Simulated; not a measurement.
# Rh3Ce, r2SCAN: a self-consistent calculation at fixed positions

Program: an electronic-structure code (development build), plane waves with its own PAW datasets. The cell matches entry 1524497 of the Crystallography Open Database, at 1.044 times its volume per atom.

## Input

Lengths are in Å, energies in eV and positions fractional. Keys for the starting density, mixing and convergence are left out.

```yaml
crystal:
  lattice:
    - [4.08099242, 0.0, 0.0]
    - [0.0, 4.08099242, 0.0]
    - [0.0, 0.0, 4.08099242]
  atoms:
    - { symbol: Rh, position: [0.0, 0.5, 0.5], spin: 1.0 }
    - { symbol: Rh, position: [0.5, 0.0, 0.5], spin: 1.0 }
    - { symbol: Rh, position: [0.5, 0.5, 0.0], spin: 1.0 }
    - { symbol: Ce, position: [0.0, 0.0, 0.0], spin: 1.0 }
kpoints:
  mp_grid: { grid: [5, 5, 5], shift: [0.0, 0.0, 0.0] }
magnetization:
  spin_polarized: true
scf:
  occupations: { method: fermi_dirac }
  lower_state_search: "off"
hamiltonian:
  pseudopotentials: { kind: paw }
  xc: r2scan
basis:
  ecutwfc: 500
```

## Result

- Free energy: -25838.1270 eV per cell, -6459.5317 eV per atom (its zero depends on the PAW datasets)
- Energy extrapolated to zero smearing: -25838.0615 eV per cell
- Valence electrons: 63
- k-points at the start of the run: 10
- Spin: collinear, with every site's spin moment under 0.01 μB

Electrons near each atom are the smooth valence density's integral over a sphere (radii in Å: Rh 1.40, Ce 1.40). The spheres may overlap, only waves up to 11 Å⁻¹ are summed, and the values aren't ionic charges.

| Atom | Electrons |
|---|---|
| Rh 1 | 16.29 |
| Rh 2 | 16.29 |
| Rh 3 | 16.29 |
| Ce 4 | 9.58 |

Long-wave Fourier components of the smooth valence density, as its integral over the cell times exp(-iG·r), in electrons:

| h k l | d, Å | Re | Im |
|---|---|---|---|
| 0 0 1 | 4.081 | -6.22 | 0.00 |
| 0 1 0 | 4.081 | -6.22 | 0.00 |
| 1 0 0 | 4.081 | -6.22 | 0.00 |
| 0 1 1 | 2.886 | -6.15 | 0.00 |
| 0 1 -1 | 2.886 | -6.15 | 0.00 |
| 1 0 1 | 2.886 | -6.15 | 0.00 |
| 1 0 -1 | 2.886 | -6.15 | 0.00 |
| 1 1 0 | 2.886 | -6.15 | 0.00 |
| 1 -1 0 | 2.886 | -6.15 | 0.00 |
| 1 1 1 | 2.356 | 27.7 | 0.00 |
| 1 1 -1 | 2.356 | 27.7 | 0.00 |
| 1 -1 1 | 2.356 | 27.7 | 0.00 |
| 1 -1 -1 | 2.356 | 27.7 | 0.00 |
| 0 0 2 | 2.041 | 22.2 | 0.00 |

This state isn't known to be the ground state. An open f shell has many self-consistent states, and a run often ends in a higher one.
